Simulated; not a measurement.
# Rh6Ge2, a composed functional: a self-consistent calculation at fixed positions

Program: an electronic-structure code (development build), plane waves with its own PAW datasets. The cell is a known structure type with other elements put in, then strained and with its atoms displaced. It was generated, and needn't be a real material.

## Input

Lengths are in Å, energies in eV and positions fractional. Keys for the starting density, mixing and convergence are left out.

```yaml
crystal:
  lattice:
    - [4.832556, 0.029428, -0.030898]
    - [0.029428, 4.706293, -0.014338]
    - [-0.030898, -0.014338, 4.708746]
  atoms:
    - { symbol: Rh, position: [0.256406, 0.004661, 0.508618] }
    - { symbol: Rh, position: [0.496471, 0.754169, 0.990463] }
    - { symbol: Rh, position: [0.760684, 0.993717, 0.53218] }
    - { symbol: Rh, position: [0.491946, 0.259942, 0.997002] }
    - { symbol: Rh, position: [0.986466, 0.483153, 0.732963] }
    - { symbol: Rh, position: [0.99231, 0.470012, 0.25615] }
    - { symbol: Ge, position: [0.003639, 0.997862, 0.980057] }
    - { symbol: Ge, position: [0.491937, 0.504375, 0.516205] }
kpoints:
  mp_grid: { grid: [4, 4, 4], shift: [0.0, 0.0, 0.5] }
magnetization:
  spin_polarized: false
scf:
  occupations: { method: gaussian, width: 0.1219 }
  lower_state_search: "off"
hamiltonian:
  pseudopotentials: { kind: paw }
  xc: { exchange: r2scan, correlation: pbe }
basis:
  ecutwfc: 500
```

## Result

- Free energy: -47091.7323 eV per cell, -5886.4665 eV per atom (its zero depends on the PAW datasets)
- Energy extrapolated to zero smearing: -47091.6851 eV per cell
- Valence electrons: 130
- k-points at the start of the run: 32
- Spin: not polarised

Electrons near each atom are the smooth valence density's integral over a sphere (radii in Å: Rh 1.40, Ge 1.40). The spheres may overlap, only waves up to 11 Å⁻¹ are summed, and the values aren't ionic charges.

| Atom | Electrons |
|---|---|
| Rh 1 | 16.66 |
| Rh 2 | 16.67 |
| Rh 3 | 16.66 |
| Rh 4 | 16.67 |
| Rh 5 | 16.79 |
| Rh 6 | 16.65 |
| Ge 7 | 13.39 |
| Ge 8 | 13.38 |

Long-wave Fourier components of the smooth valence density, as its integral over the cell times exp(-iG·r), in electrons:

| h k l | d, Å | Re | Im |
|---|---|---|---|
| 1 0 0 | 4.832 | 0.35 | -0.04 |
| 0 0 1 | 4.708 | -1.79 | 7.27 |
| 0 1 0 | 4.706 | -0.17 | -3.45 |
| 1 0 -1 | 3.394 | -3.03 | 0.18 |
| 1 1 0 | 3.392 | -2.82 | -4.85 |
| 1 -1 0 | 3.351 | -0.95 | 2.31 |
| 1 0 1 | 3.351 | -7.04 | -1.10 |
| 0 1 -1 | 3.338 | 0.05 | -3.20 |
| 0 1 1 | 3.319 | -3.05 | 3.10 |
| 1 1 -1 | 2.770 | 3.45 | -1.89 |
| 1 -1 -1 | 2.736 | 1.86 | -3.06 |
| 1 1 1 | 2.735 | 0.36 | 2.23 |
| 1 -1 1 | 2.724 | 0.43 | 1.41 |
| 2 0 0 | 2.416 | 34.0 | 5.91 |

This state isn't known to be the ground state.
